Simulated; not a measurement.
# Cu2Si2Ce, r2SCAN0: a self-consistent calculation at fixed positions

Program: an electronic-structure code (development build), plane waves with its own PAW datasets. The cell is a known structure type with other elements put in, at an estimated volume. It was generated, and needn't be a real material.

## Input

Lengths are in Å, energies in eV and positions fractional. Keys for the starting density, mixing and convergence are left out.

```yaml
crystal:
  lattice:
    - [4.13258449, 0.0, 0.0]
    - [0.0, 4.13258449, 0.0]
    - [0.0, 0.0, 5.60572833]
  atoms:
    - { symbol: Cu, position: [0.0, 0.5, 0.5], spin: 1.0 }
    - { symbol: Cu, position: [0.5, 0.0, 0.5], spin: 1.0 }
    - { symbol: Si, position: [0.5, 0.5, 0.24] }
    - { symbol: Si, position: [0.5, 0.5, 0.76] }
    - { symbol: Ce, position: [0.0, 0.0, 0.0], spin: 1.0 }
kpoints:
  mp_grid: { grid: [4, 4, 3], shift: [0, 0, 0] }
magnetization:
  spin_polarized: true
scf:
  occupations: { method: fermi_dirac }
hamiltonian:
  pseudopotentials: { kind: paw }
  xc: r2scan0
basis:
  ecutwfc: 500
```

## Result

- Free energy: -21126.8542 eV per cell, -4225.3708 eV per atom (its zero depends on the PAW datasets)
- Energy extrapolated to zero smearing: -21126.8440 eV per cell
- Valence electrons: 58
- k-points at the start of the run: 12
- Spin: collinear
- Total spin moment of the cell: about 0.9 μB

Electrons near each atom are the smooth valence density's integral over a sphere (radii in Å: Cu 1.40, Si 1.40, Ce 1.40). The spheres may overlap, only waves up to 11 Å⁻¹ are summed, and the values aren't ionic charges. The spin moments are the program's own, from other spheres that don't overlap.

| Atom | Electrons | Spin moment, μB |
|---|---|---|
| Cu 1 | 18.53 | -0.02 |
| Cu 2 | 18.53 | -0.02 |
| Si 3 | 3.34 | -0.04 |
| Si 4 | 3.34 | -0.04 |
| Ce 5 | 9.20 | 1.00 |

Long-wave Fourier components of the smooth valence density, as its integral over the cell times exp(-iG·r), in electrons:

| h k l | d, Å | Re | Im |
|---|---|---|---|
| 0 0 1 | 5.606 | -25.8 | 0.00 |
| 0 1 0 | 4.133 | 2.79 | 0.00 |
| 1 0 0 | 4.133 | 2.79 | 0.00 |
| 0 1 1 | 3.326 | 5.10 | 0.00 |
| 0 1 -1 | 3.326 | 5.10 | 0.00 |
| 1 0 1 | 3.326 | 5.10 | 0.00 |
| 1 0 -1 | 3.326 | 5.10 | 0.00 |
| 1 1 0 | 2.922 | -22.8 | 0.00 |
| 1 -1 0 | 2.922 | -22.8 | 0.00 |
| 0 0 2 | 2.803 | 30.5 | 0.00 |
| 1 1 1 | 2.591 | 30.6 | 0.00 |
| 1 1 -1 | 2.591 | 30.6 | 0.00 |
| 1 -1 1 | 2.591 | 30.6 | 0.00 |
| 1 -1 -1 | 2.591 | 30.6 | 0.00 |

This state isn't known to be the ground state. A hybrid can settle in a wrong state on a partly filled d or f shell, so these values are doubtful.
